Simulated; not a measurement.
# N2Ba4H2, PBE: a self-consistent calculation at fixed positions

Program: an electronic-structure code (development build), plane waves with its own PAW datasets. The cell is disordered. It was generated, and needn't be a real material.

## Input

Lengths are in Å, energies in eV and positions fractional. Keys for the starting density, mixing and convergence are left out.

```yaml
crystal:
  lattice:
    - [5.845815, -0.034588, -0.493089]
    - [0.649376, 6.015518, 0.094217]
    - [0.554771, 0.972869, 5.696972]
  atoms:
    - { symbol: "N", position: [0.179264, 0.809155, 0.767316] }
    - { symbol: "N", position: [0.038954, 0.007892, 0.059324] }
    - { symbol: Ba, position: [0.886126, 0.177799, 0.558306] }
    - { symbol: Ba, position: [0.83463, 0.619939, 0.037242] }
    - { symbol: Ba, position: [0.415278, 0.918486, 0.356155] }
    - { symbol: Ba, position: [0.363738, 0.361345, 0.835849] }
    - { symbol: H, position: [0.326499, 0.338672, 0.408638] }
    - { symbol: H, position: [0.652855, 0.561667, 0.569195] }
kpoints:
  mp_grid: { grid: [3, 3, 3], shift: [0.0, 0.0, 0.0] }
magnetization:
  spin_polarized: false
scf:
  occupations: { method: fermi_dirac }
  lower_state_search: "off"
hamiltonian:
  pseudopotentials: { kind: paw }
  xc: pbe
basis:
  ecutwfc: 420
```

## Result

- Free energy: -24596.7457 eV per cell, -3074.5932 eV per atom (its zero depends on the PAW datasets)
- Energy extrapolated to zero smearing: -24596.6594 eV per cell
- Valence electrons: 52
- k-points at the start of the run: 14
- Spin: not polarised

Electrons near each atom are the smooth valence density's integral over a sphere (radii in Å: N 1.02, Ba 1.40, H 0.66). The spheres may overlap, only waves up to 11 Å⁻¹ are summed, and the values aren't ionic charges.

| Atom | Electrons |
|---|---|
| N 1 | 4.47 |
| N 2 | 4.41 |
| Ba 3 | 7.41 |
| Ba 4 | 7.40 |
| Ba 5 | 7.43 |
| Ba 6 | 7.44 |
| H 7 | 0.61 |
| H 8 | 0.64 |

Long-wave Fourier components of the smooth valence density, as its integral over the cell times exp(-iG·r), in electrons:

| h k l | d, Å | Re | Im |
|---|---|---|---|
| 0 1 0 | 5.909 | 4.63 | 0.18 |
| 1 0 0 | 5.837 | 3.80 | -3.75 |
| 0 0 1 | 5.698 | 2.66 | 4.27 |
| 0 1 1 | 4.562 | -2.03 | -0.35 |
| 1 1 0 | 4.376 | 4.41 | -4.19 |
| 1 0 -1 | 4.093 | 1.01 | -2.22 |
| 1 0 1 | 4.062 | 8.66 | 1.16 |
| 1 -1 0 | 3.961 | 2.71 | -4.55 |
| 0 1 -1 | 3.757 | -7.26 | 8.96 |
| 1 1 1 | 3.724 | -10.0 | 11.4 |
| 1 -1 -1 | 3.477 | 8.44 | -10.8 |
| 1 1 -1 | 3.262 | 3.31 | -2.23 |
| 1 -1 1 | 3.066 | 7.72 | -5.45 |
| 0 2 0 | 2.955 | 0.28 | 2.18 |

This state isn't known to be the ground state.
